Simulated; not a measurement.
# EuZn, a composed functional: a self-consistent calculation at fixed positions

Program: an electronic-structure code (development build), plane waves with its own PAW datasets. The cell is strained, with displaced atoms. It was generated, and needn't be a real material.

## Input

Lengths are in Å, energies in eV and positions fractional. Keys for the starting density, mixing and convergence are left out.

```yaml
crystal:
  lattice:
    - [3.869207, -0.030395, -0.015585]
    - [-0.030395, 3.848619, -0.049979]
    - [-0.015585, -0.049979, 3.77746]
  atoms:
    - { symbol: Eu, position: [0.94574, 0.018669, 0.966522] }
    - { symbol: Zn, position: [0.482438, 0.427989, 0.564391] }
kpoints:
  mp_grid: { grid: [5, 5, 5], shift: [0.5, 0.5, 0.5] }
magnetization:
  spin_polarized: false
scf:
  occupations: { method: fermi_dirac }
  lower_state_search: standard
hamiltonian:
  pseudopotentials: { kind: paw }
  xc: { exchange: r2scan, correlation: pbesol }
basis:
  ecutwfc: 500
```

## Result

- Free energy: -12114.7368 eV per cell, -6057.3684 eV per atom (its zero depends on the PAW datasets)
- Energy extrapolated to zero smearing: -12114.6792 eV per cell
- Valence electrons: 29
- k-points at the start of the run: 63
- Spin: not polarised

Electrons near each atom are the smooth valence density's integral over a sphere (radii in Å: Eu 1.40, Zn 1.40). The spheres may overlap, only waves up to 11 Å⁻¹ are summed, and the values aren't ionic charges.

| Atom | Electrons |
|---|---|
| Eu 1 | 14.66 |
| Zn 2 | 11.18 |

Long-wave Fourier components of the smooth valence density, as its integral over the cell times exp(-iG·r), in electrons:

| h k l | d, Å | Re | Im |
|---|---|---|---|
| 1 0 0 | 3.869 | 1.37 | 2.83 |
| 0 1 0 | 3.847 | 2.84 | -5.58 |
| 0 0 1 | 3.776 | 2.40 | 6.16 |
| 1 -1 0 | 2.750 | 15.4 | 1.20 |
| 0 1 -1 | 2.731 | 13.5 | 3.25 |
| 1 0 -1 | 2.714 | 15.5 | 5.04 |
| 1 1 0 | 2.707 | 15.2 | 6.15 |
| 1 0 1 | 2.691 | 14.9 | 2.22 |
| 0 1 1 | 2.660 | 16.3 | 1.17 |
| 1 -1 1 | 2.237 | 0.57 | 9.10 |
| 1 1 -1 | 2.226 | 3.18 | -5.56 |
| 1 -1 -1 | 2.210 | -0.06 | 1.29 |
| 1 1 1 | 2.175 | -0.48 | 1.81 |
| 2 0 0 | 1.934 | 10.4 | 4.88 |

This state isn't known to be the ground state.
